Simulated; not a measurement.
# Al2N6Ti8, a composed functional: a self-consistent calculation at fixed positions

Program: an electronic-structure code (development build), plane waves with its own PAW datasets. The cell is strained, with displaced atoms. It was generated, and needn't be a real material.

## Input

Lengths are in Å, energies in eV and positions fractional. Keys for the starting density, mixing and convergence are left out.

```yaml
crystal:
  lattice:
    - [1.451103, 2.586398, -0.04354]
    - [-1.437903, 2.578777, -0.031444]
    - [-0.094624, -0.338636, 22.739932]
  atoms:
    - { symbol: Al, position: [0.32332, 0.287761, 0.251911] }
    - { symbol: Al, position: [0.689554, 0.65531, 0.754274] }
    - { symbol: "N", position: [0.007068, 0.018607, 0.001066] }
    - { symbol: "N", position: [0.03525, 0.046364, 0.490999] }
    - { symbol: Ti, position: [0.037914, 0.957841, 0.157702] }
    - { symbol: Ti, position: [0.036106, 0.953503, 0.658274] }
    - { symbol: Ti, position: [0.041056, 0.923473, 0.342306] }
    - { symbol: Ti, position: [0.985113, 0.044292, 0.847093] }
    - { symbol: Ti, position: [0.32695, 0.366877, 0.046254] }
    - { symbol: Ti, position: [0.719949, 0.677229, 0.55436] }
    - { symbol: Ti, position: [0.337149, 0.295191, 0.445019] }
    - { symbol: Ti, position: [0.649664, 0.589988, 0.946587] }
    - { symbol: "N", position: [0.639656, 0.611574, 0.115986] }
    - { symbol: "N", position: [0.413168, 0.337914, 0.603803] }
    - { symbol: "N", position: [0.700366, 0.659466, 0.394878] }
    - { symbol: "N", position: [0.421772, 0.205423, 0.89657] }
kpoints:
  mp_grid: { grid: [7, 7, 1], shift: [0.5, 0.0, 0.0] }
magnetization:
  spin_polarized: false
scf:
  occupations: { method: fermi_dirac }
  lower_state_search: "off"
hamiltonian:
  pseudopotentials: { kind: paw }
  xc:
    exchange: { pbe: { weight: 1.0, kappa: 0.796, mu: 0.2424 } }
    correlation: pbe
basis:
  ecutwfc: 420
```

## Result

- Free energy: -23461.4828 eV per cell, -1466.3427 eV per atom (its zero depends on the PAW datasets)
- Energy extrapolated to zero smearing: -23461.3964 eV per cell
- Valence electrons: 132
- k-points at the start of the run: 25
- Spin: not polarised

Electrons near each atom are the smooth valence density's integral over a sphere (radii in Å: Al 1.40, N 1.02, Ti 1.40). The spheres may overlap, only waves up to 11 Å⁻¹ are summed, and the values aren't ionic charges.

| Atom | Electrons |
|---|---|
| Al 1 | 2.40 |
| Al 2 | 2.33 |
| N 3 | 5.24 |
| N 4 | 5.16 |
| Ti 5 | 12.00 |
| Ti 6 | 11.51 |
| Ti 7 | 11.58 |
| Ti 8 | 11.83 |
| Ti 9 | 11.89 |
| Ti 10 | 11.76 |
| Ti 11 | 12.43 |
| Ti 12 | 12.26 |
| N 13 | 5.14 |
| N 14 | 5.15 |
| N 15 | 5.17 |
| N 16 | 5.25 |

Long-wave Fourier components of the smooth valence density, as its integral over the cell times exp(-iG·r), in electrons:

| h k l | d, Å | Re | Im |
|---|---|---|---|
| 0 0 1 | 22.732 | 0.40 | -0.36 |
| 0 0 2 | 11.366 | 27.2 | 1.78 |
| 0 0 3 | 7.577 | 1.03 | 1.35 |
| 0 0 4 | 5.683 | -21.5 | 3.36 |
| 0 0 5 | 4.546 | 2.03 | 0.25 |
| 0 0 6 | 3.789 | 14.6 | -0.07 |
| 0 0 7 | 3.247 | 5.44 | -4.29 |
| 0 0 8 | 2.841 | -9.89 | -2.49 |
| 1 1 0 | 2.582 | 15.4 | -0.89 |
| 1 1 -1 | 2.574 | 5.18 | -3.05 |
| 1 1 1 | 2.557 | 10.0 | -2.51 |
| 1 1 -2 | 2.534 | -16.0 | 0.53 |
| 1 0 0 | 2.526 | 11.2 | -2.22 |
| 0 0 9 | 2.526 | 2.41 | -4.95 |

This state isn't known to be the ground state.
